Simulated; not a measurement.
# Pt4Se6, a composed functional: a self-consistent calculation at fixed positions

Program: an electronic-structure code (development build), plane waves with its own PAW datasets. The cell is a known structure type with other elements put in, at an estimated volume. It was generated, and needn't be a real material.

## Input

Lengths are in Å, energies in eV and positions fractional. Keys for the starting density, mixing and convergence are left out.

```yaml
crystal:
  lattice:
    - [3.365356, 4.651353, 0.0]
    - [3.365356, -4.651353, 0.0]
    - [0.0, 0.0, -6.834379]
  atoms:
    - { symbol: Pt, position: [0.0982, 0.9018, 0.0481] }
    - { symbol: Pt, position: [0.9018, 0.0982, 0.5481] }
    - { symbol: Se, position: [0.7883, 0.2117, 0.0] }
    - { symbol: Se, position: [0.2117, 0.7883, 0.5] }
    - { symbol: Se, position: [0.0736, 0.4014, 0.1727] }
    - { symbol: Se, position: [0.9264, 0.5986, 0.6727] }
    - { symbol: Se, position: [0.5986, 0.9264, 0.1727] }
    - { symbol: Se, position: [0.4014, 0.0736, 0.6727] }
    - { symbol: Pt, position: [0.5777, 0.4223, 0.3295] }
    - { symbol: Pt, position: [0.4223, 0.5777, 0.8295] }
kpoints:
  mp_grid: { grid: [2, 2, 2], shift: [0, 0, 0] }
magnetization:
  spin_polarized: false
scf:
  occupations: { method: fermi_dirac }
hamiltonian:
  pseudopotentials: { kind: paw }
  xc:
    exchange: hjs_pbesol
    correlation: pbesol
    exx: { coeff: 0.216, omega: 0.155 }
basis:
  ecutwfc: 420
```

## Result

The hybrid ran on the mesh above. Its free energy and density were then corrected to a 4×4×3 mesh, by adding the change that a PBEsol run showed between the two meshes.

- Free energy: -82271.3116 eV per cell, -8227.1312 eV per atom (its zero depends on the PAW datasets)
- Valence electrons: 168
- k-points at the start of the run: 6
- Spin: not polarised

Electrons near each atom are the smooth valence density's integral over a sphere (radii in Å: Pt 1.40, Se 1.40). The spheres may overlap, only waves up to 11 Å⁻¹ are summed, and the values aren't ionic charges.

| Atom | Electrons |
|---|---|
| Pt 1 | 16.65 |
| Pt 2 | 16.65 |
| Se 3 | 15.76 |
| Se 4 | 15.76 |
| Se 5 | 15.23 |
| Se 6 | 15.23 |
| Se 7 | 15.23 |
| Se 8 | 15.23 |
| Pt 9 | 16.68 |
| Pt 10 | 16.68 |

Long-wave Fourier components of the smooth valence density, as its integral over the cell times exp(-iG·r), in electrons:

| h k l | d, Å | Re | Im |
|---|---|---|---|
| 0 1 0 | 5.453 | 6.77 | 0.00 |
| 1 0 0 | 5.453 | 6.77 | 0.00 |
| 1 -1 0 | 4.651 | -22.6 | 0.00 |
| 0 1 1 | 4.263 | -9.75 | -4.91 |
| 0 1 -1 | 4.263 | 9.75 | -4.91 |
| 1 0 1 | 4.263 | 9.75 | 4.91 |
| 1 0 -1 | 4.263 | -9.75 | 4.91 |
| 1 -1 1 | 3.845 | 11.9 | 18.5 |
| 1 -1 -1 | 3.845 | -11.9 | 18.5 |
| 0 0 2 | 3.417 | 3.79 | -31.7 |
| 1 1 0 | 3.365 | 25.3 | 0.00 |
| 0 1 2 | 2.896 | 28.1 | -26.8 |
| 0 1 -2 | 2.896 | 28.1 | 26.8 |
| 1 0 2 | 2.896 | 28.1 | -26.8 |

This state isn't known to be the ground state.
